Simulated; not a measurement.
# B2La2Rh2Ni2, ωPBEh: a self-consistent calculation at fixed positions

Program: an electronic-structure code (development build), plane waves with its own PAW datasets. The cell is a known structure type with other elements put in, at an estimated volume. It was generated, and needn't be a real material.

## Input

Lengths are in Å, energies in eV and positions fractional. Keys for the starting density, mixing and convergence are left out.

```yaml
crystal:
  lattice:
    - [3.810254, 0.0, 0.0]
    - [0.0, 3.810254, 0.0]
    - [0.0, 0.0, 7.80438]
  atoms:
    - { symbol: B, position: [0.75, 0.75, 0.44] }
    - { symbol: B, position: [0.25, 0.25, 0.56] }
    - { symbol: La, position: [0.25, 0.25, 0.17] }
    - { symbol: La, position: [0.75, 0.75, 0.83] }
    - { symbol: Rh, position: [0.75, 0.75, 0.18] }
    - { symbol: Rh, position: [0.25, 0.25, 0.82] }
    - { symbol: Ni, position: [0.75, 0.25, 0.5] }
    - { symbol: Ni, position: [0.25, 0.75, 0.5] }
kpoints:
  mp_grid: { grid: [3, 3, 1], shift: [0, 0, 0] }
magnetization:
  spin_polarized: false
scf:
  occupations: { method: fermi_dirac }
hamiltonian:
  pseudopotentials: { kind: paw }
  xc: wpbeh
basis:
  ecutwfc: 420
```

## Result

The hybrid ran on the mesh above. Its free energy and density were then corrected to a 5×5×3 mesh, by adding the change that a PBE run showed between the two meshes.

- Free energy: -37295.0313 eV per cell, -4661.8789 eV per atom (its zero depends on the PAW datasets)
- Valence electrons: 98
- k-points at the start of the run: 3
- Spin: not polarised

Electrons near each atom are the smooth valence density's integral over a sphere (radii in Å: B 1.15, La 1.40, Rh 1.40, Ni 1.38). The spheres may overlap, only waves up to 11 Å⁻¹ are summed, and the values aren't ionic charges.

| Atom | Electrons |
|---|---|
| B 1 | 3.24 |
| B 2 | 3.24 |
| La 3 | 8.55 |
| La 4 | 8.55 |
| Rh 5 | 16.86 |
| Rh 6 | 16.86 |
| Ni 7 | 18.50 |
| Ni 8 | 18.50 |

Long-wave Fourier components of the smooth valence density, as its integral over the cell times exp(-iG·r), in electrons:

| h k l | d, Å | Re | Im |
|---|---|---|---|
| 0 0 1 | 7.804 | -17.0 | 0.00 |
| 0 0 2 | 3.902 | 10.4 | 0.00 |
| 0 1 1 | 3.424 | 14.2 | 0.00 |
| 0 1 -1 | 3.424 | -14.2 | 0.00 |
| 1 0 1 | 3.424 | 14.2 | 0.00 |
| 1 0 -1 | 3.424 | -14.2 | 0.00 |
| 0 1 2 | 2.726 | 8.08 | 0.00 |
| 0 1 -2 | 2.726 | -8.08 | 0.00 |
| 1 0 2 | 2.726 | 8.08 | 0.00 |
| 1 0 -2 | 2.726 | -8.08 | 0.00 |
| 1 1 0 | 2.694 | -2.42 | 0.00 |
| 1 -1 0 | 2.694 | 2.42 | 0.00 |
| 0 0 3 | 2.602 | -50.6 | 0.00 |
| 1 1 1 | 2.547 | -33.8 | 0.00 |

This state isn't known to be the ground state.
